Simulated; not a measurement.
# PdLi2O2, PBE0: a self-consistent calculation at fixed positions

Program: an electronic-structure code (development build), plane waves with its own PAW datasets. The cell is a known structure type with other elements put in, at an estimated volume. It was generated, and needn't be a real material.

## Input

Lengths are in Å, energies in eV and positions fractional. Keys for the starting density, mixing and convergence are left out.

```yaml
crystal:
  lattice:
    - [0.0, 2.83083782, 0.0]
    - [3.81282058, 0.0, 0.0]
    - [1.90640979, 1.41541891, -4.59718378]
  atoms:
    - { symbol: Pd, position: [0.0, 0.5, 0.0] }
    - { symbol: Li, position: [0.293, 0.793, 0.414] }
    - { symbol: Li, position: [0.707, 0.207, 0.586] }
    - { symbol: O, position: [0.356, 0.356, 0.288] }
    - { symbol: O, position: [0.644, 0.644, 0.712] }
kpoints:
  mp_grid: { grid: [3, 2, 2], shift: [0, 0, 0] }
magnetization:
  spin_polarized: true
scf:
  occupations: { method: fermi_dirac }
hamiltonian:
  pseudopotentials: { kind: paw }
  xc: pbe0
basis:
  ecutwfc: 420
```

## Result

The hybrid ran on the mesh above. Its free energy and density were then corrected to a 7×5×4 mesh, by adding the change that a PBE run showed between the two meshes.

- Free energy: -8520.7223 eV per cell, -1704.1445 eV per atom (its zero depends on the PAW datasets)
- Valence electrons: 36
- k-points at the start of the run: 6
- Spin: collinear, with every site's spin moment under 0.01 μB

Electrons near each atom are the smooth valence density's integral over a sphere (radii in Å: Pd 1.40, Li 1.40, O 0.95). The spheres may overlap, only waves up to 11 Å⁻¹ are summed, and the values aren't ionic charges.

| Atom | Electrons |
|---|---|
| Pd 1 | 18.09 |
| Li 2 | 3.70 |
| Li 3 | 3.70 |
| O 4 | 5.83 |
| O 5 | 5.83 |

Long-wave Fourier components of the smooth valence density, as its integral over the cell times exp(-iG·r), in electrons:

| h k l | d, Å | Re | Im |
|---|---|---|---|
| 0 0 1 | 4.597 | 8.13 | 0.00 |
| 0 1 0 | 3.522 | -17.8 | 0.00 |
| 0 1 1 | 3.522 | -17.8 | 0.00 |
| 1 0 0 | 2.705 | 4.56 | 0.00 |
| 1 0 1 | 2.705 | 4.56 | 0.00 |
| 0 1 2 | 2.389 | -4.83 | 0.00 |
| 0 1 -1 | 2.389 | -4.83 | 0.00 |
| 0 0 2 | 2.299 | 4.28 | 0.00 |
| 1 1 1 | 2.273 | -4.93 | 0.00 |
| 1 -1 0 | 2.273 | -4.93 | 0.00 |
| 1 0 2 | 2.079 | 16.2 | 0.00 |
| 1 0 -1 | 2.079 | 16.2 | 0.00 |
| 1 1 0 | 2.038 | -6.56 | 0.00 |
| 1 1 2 | 2.038 | -6.56 | 0.00 |

This state isn't known to be the ground state.
